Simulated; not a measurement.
# K3Sb, a composed functional: a self-consistent calculation at fixed positions

Program: an electronic-structure code (development build), plane waves with its own PAW datasets. The cell matches entry 1539468 of the Crystallography Open Database, at 1.043 times its volume per atom.

## Input

Lengths are in Å, energies in eV and positions fractional. Keys for the starting density, mixing and convergence are left out.

```yaml
crystal:
  lattice:
    - [0.0, 4.306241, 4.306241]
    - [4.306241, 0.0, 4.306241]
    - [4.306241, 4.306241, 0.0]
  atoms:
    - { symbol: K, position: [0.5, 0.5, 0.5] }
    - { symbol: K, position: [0.75, 0.75, 0.75] }
    - { symbol: Sb, position: [0.0, 0.0, 0.0] }
    - { symbol: K, position: [0.25, 0.25, 0.25] }
kpoints:
  mp_grid: { grid: [2, 2, 2], shift: [0, 0, 0] }
magnetization:
  spin_polarized: false
scf:
  occupations: { method: fermi_dirac }
hamiltonian:
  pseudopotentials: { kind: paw }
  xc: { preset: r2scan0, exx: 0.09 }
basis:
  ecutwfc: 500
```

## Result

The hybrid ran on the mesh above. Its free energy and density were then corrected to a 4×4×4 mesh, by adding the change that an r2SCAN run showed between the two meshes.

- Free energy: -11128.6054 eV per cell, -2782.1513 eV per atom (its zero depends on the PAW datasets)
- Valence electrons: 42
- k-points at the start of the run: 3
- Spin: not polarised

Electrons near each atom are the smooth valence density's integral over a sphere (radii in Å: K 1.40, Sb 1.40). The spheres may overlap, only waves up to 11 Å⁻¹ are summed, and the values aren't ionic charges.

| Atom | Electrons |
|---|---|
| K 1 | 7.80 |
| K 2 | 7.84 |
| Sb 3 | 13.06 |
| K 4 | 7.84 |

Long-wave Fourier components of the smooth valence density, as its integral over the cell times exp(-iG·r), in electrons:

| h k l | d, Å | Re | Im |
|---|---|---|---|
| 0 0 1 | 4.972 | 5.55 | 0.00 |
| 0 1 0 | 4.972 | 5.55 | 0.00 |
| 1 0 0 | 4.972 | 5.55 | 0.00 |
| 1 1 1 | 4.972 | 5.55 | 0.00 |
| 0 1 1 | 4.306 | 4.98 | 0.00 |
| 1 0 1 | 4.306 | 4.98 | 0.00 |
| 1 1 0 | 4.306 | 4.98 | 0.00 |
| 0 1 -1 | 3.045 | 24.2 | 0.00 |
| 1 0 -1 | 3.045 | 24.2 | 0.00 |
| 1 1 2 | 3.045 | 24.2 | 0.00 |
| 1 2 1 | 3.045 | 24.2 | 0.00 |
| 1 -1 0 | 3.045 | 24.2 | 0.00 |
| 2 1 1 | 3.045 | 24.2 | 0.00 |
| 0 1 2 | 2.597 | 3.23 | 0.00 |

This state isn't known to be the ground state.
